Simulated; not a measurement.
# BaTm2PdO5, PBE: a self-consistent calculation at fixed positions

Program: an electronic-structure code (development build), plane waves with its own PAW datasets. The cell is a known structure type with other elements put in, at an estimated volume. It was generated, and needn't be a real material.

## Input

Lengths are in Å, energies in eV and positions fractional. Keys for the starting density, mixing and convergence are left out.

```yaml
crystal:
  lattice:
    - [0.0, 5.783967, 0.0]
    - [3.791698, 0.0, 0.0]
    - [1.895849, 2.891984, -5.681888]
  atoms:
    - { symbol: Ba, position: [0.0, 0.0, 0.0] }
    - { symbol: Tm, position: [0.7031, 0.2031, 0.5938] }
    - { symbol: Tm, position: [0.2969, 0.7969, 0.4062] }
    - { symbol: Pd, position: [0.5, 0.5, 0.0] }
    - { symbol: O, position: [0.108, 0.352, 0.296] }
    - { symbol: O, position: [0.596, 0.352, 0.296] }
    - { symbol: O, position: [0.892, 0.648, 0.704] }
    - { symbol: O, position: [0.404, 0.648, 0.704] }
    - { symbol: O, position: [0.5, 0.0, 0.0] }
kpoints:
  mp_grid: { grid: [4, 5, 3], shift: [0.0, 0.5, 0.5] }
magnetization:
  spin_polarized: false
scf:
  occupations: { method: gaussian, width: 0.0462 }
  lower_state_search: "off"
hamiltonian:
  pseudopotentials: { kind: paw }
  xc: pbe
basis:
  ecutwfc: 420
```

## Result

- Free energy: -41589.3190 eV per cell, -4621.0354 eV per atom (its zero depends on the PAW datasets)
- Energy extrapolated to zero smearing: -41589.2892 eV per cell
- Valence electrons: 104
- k-points at the start of the run: 31
- Spin: not polarised

Electrons near each atom are the smooth valence density's integral over a sphere (radii in Å: Ba 1.40, Tm 1.40, Pd 1.40, O 0.95). The spheres may overlap, only waves up to 11 Å⁻¹ are summed, and the values aren't ionic charges.

| Atom | Electrons |
|---|---|
| Ba 1 | 7.38 |
| Tm 2 | 21.04 |
| Tm 3 | 21.04 |
| Pd 4 | 17.86 |
| O 5 | 5.63 |
| O 6 | 5.63 |
| O 7 | 5.63 |
| O 8 | 5.63 |
| O 9 | 5.86 |

Long-wave Fourier components of the smooth valence density, as its integral over the cell times exp(-iG·r), in electrons:

| h k l | d, Å | Re | Im |
|---|---|---|---|
| 0 0 1 | 5.682 | -11.6 | 0.00 |
| 1 0 0 | 5.155 | -26.0 | 0.00 |
| 1 0 1 | 5.155 | -26.0 | 0.00 |
| 0 1 0 | 3.597 | -5.41 | 0.00 |
| 0 1 1 | 3.597 | -5.41 | 0.00 |
| 1 1 1 | 3.171 | -20.8 | 0.00 |
| 1 -1 0 | 3.171 | -20.8 | 0.00 |
| 1 0 2 | 3.169 | 13.0 | 0.00 |
| 1 0 -1 | 3.169 | 13.0 | 0.00 |
| 2 0 1 | 2.892 | 31.9 | 0.00 |
| 0 0 2 | 2.841 | 15.5 | 0.00 |
| 1 1 0 | 2.769 | 34.3 | 0.00 |
| 1 1 2 | 2.769 | 34.3 | 0.00 |
| 1 -1 1 | 2.769 | 34.3 | 0.00 |

This state isn't known to be the ground state.
